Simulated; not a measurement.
# CeHg2, a composed functional: a self-consistent calculation at fixed positions

Program: an electronic-structure code (development build), plane waves with its own PAW datasets. The cell matches entry 1525027 of the Crystallography Open Database, at 1.014 times its volume per atom.

## Input

Lengths are in Å, energies in eV and positions fractional. Keys for the starting density, mixing and convergence are left out.

```yaml
crystal:
  lattice:
    - [4.96475959, 0.0, 0.0]
    - [-2.48237979, 4.29961039, 0.0]
    - [0.0, 0.0, 3.5563029]
  atoms:
    - { symbol: Ce, position: [0.0, 0.0, 0.0], spin: 1.0 }
    - { symbol: Hg, position: [0.3333, 0.6667, 0.5], spin: 0.0 }
    - { symbol: Hg, position: [0.6666, 0.3333, 0.5], spin: 0.0 }
kpoints:
  mp_grid: { grid: [4, 4, 5], shift: [0, 0, 0] }
magnetization:
  spin_polarized: true
scf:
  occupations: { method: fermi_dirac }
hamiltonian:
  pseudopotentials: { kind: paw }
  xc:
    exchange: pbe
    correlation: pbe
    exx: [{ coeff: 0.383, omega: 0.8 }, { coeff: 0.123 }]
basis:
  ecutwfc: 420
```

## Result

- Free energy: -34215.4536 eV per cell, -11405.1512 eV per atom (its zero depends on the PAW datasets)
- Energy extrapolated to zero smearing: -34215.4314 eV per cell
- Valence electrons: 52
- k-points at the start of the run: 21
- Spin: collinear
- Total spin moment of the cell: about 1.4 μB

Electrons near each atom are the smooth valence density's integral over a sphere (radii in Å: Ce 1.40, Hg 1.40). The spheres may overlap, only waves up to 11 Å⁻¹ are summed, and the values aren't ionic charges. The spin moments are the program's own, from other spheres that don't overlap.

| Atom | Electrons | Spin moment, μB |
|---|---|---|
| Ce 1 | 9.26 | 1.11 |
| Hg 2 | 18.70 | 0.02 |
| Hg 3 | 18.70 | 0.02 |

Long-wave Fourier components of the smooth valence density, as its integral over the cell times exp(-iG·r), in electrons:

| h k l | d, Å | Re | Im |
|---|---|---|---|
| 0 1 0 | 4.300 | -8.56 | 0.00 |
| 1 0 0 | 4.300 | -8.56 | 0.00 |
| 1 -1 0 | 4.300 | -8.56 | 0.00 |
| 0 0 1 | 3.556 | -22.6 | 0.00 |
| 0 1 1 | 2.740 | 15.3 | 0.00 |
| 0 1 -1 | 2.740 | 15.3 | 0.00 |
| 1 0 1 | 2.740 | 15.3 | 0.00 |
| 1 0 -1 | 2.740 | 15.3 | 0.00 |
| 1 -1 1 | 2.740 | 15.3 | 0.00 |
| 1 -1 -1 | 2.740 | 15.3 | 0.00 |
| 1 1 0 | 2.482 | 23.8 | 0.01 |
| 1 -2 0 | 2.482 | 23.8 | 0.01 |
| 2 -1 0 | 2.482 | 23.8 | 0.01 |
| 0 2 0 | 2.150 | -6.53 | 0.00 |

This state isn't known to be the ground state. An open f shell has many self-consistent states, and a run often ends in a higher one.
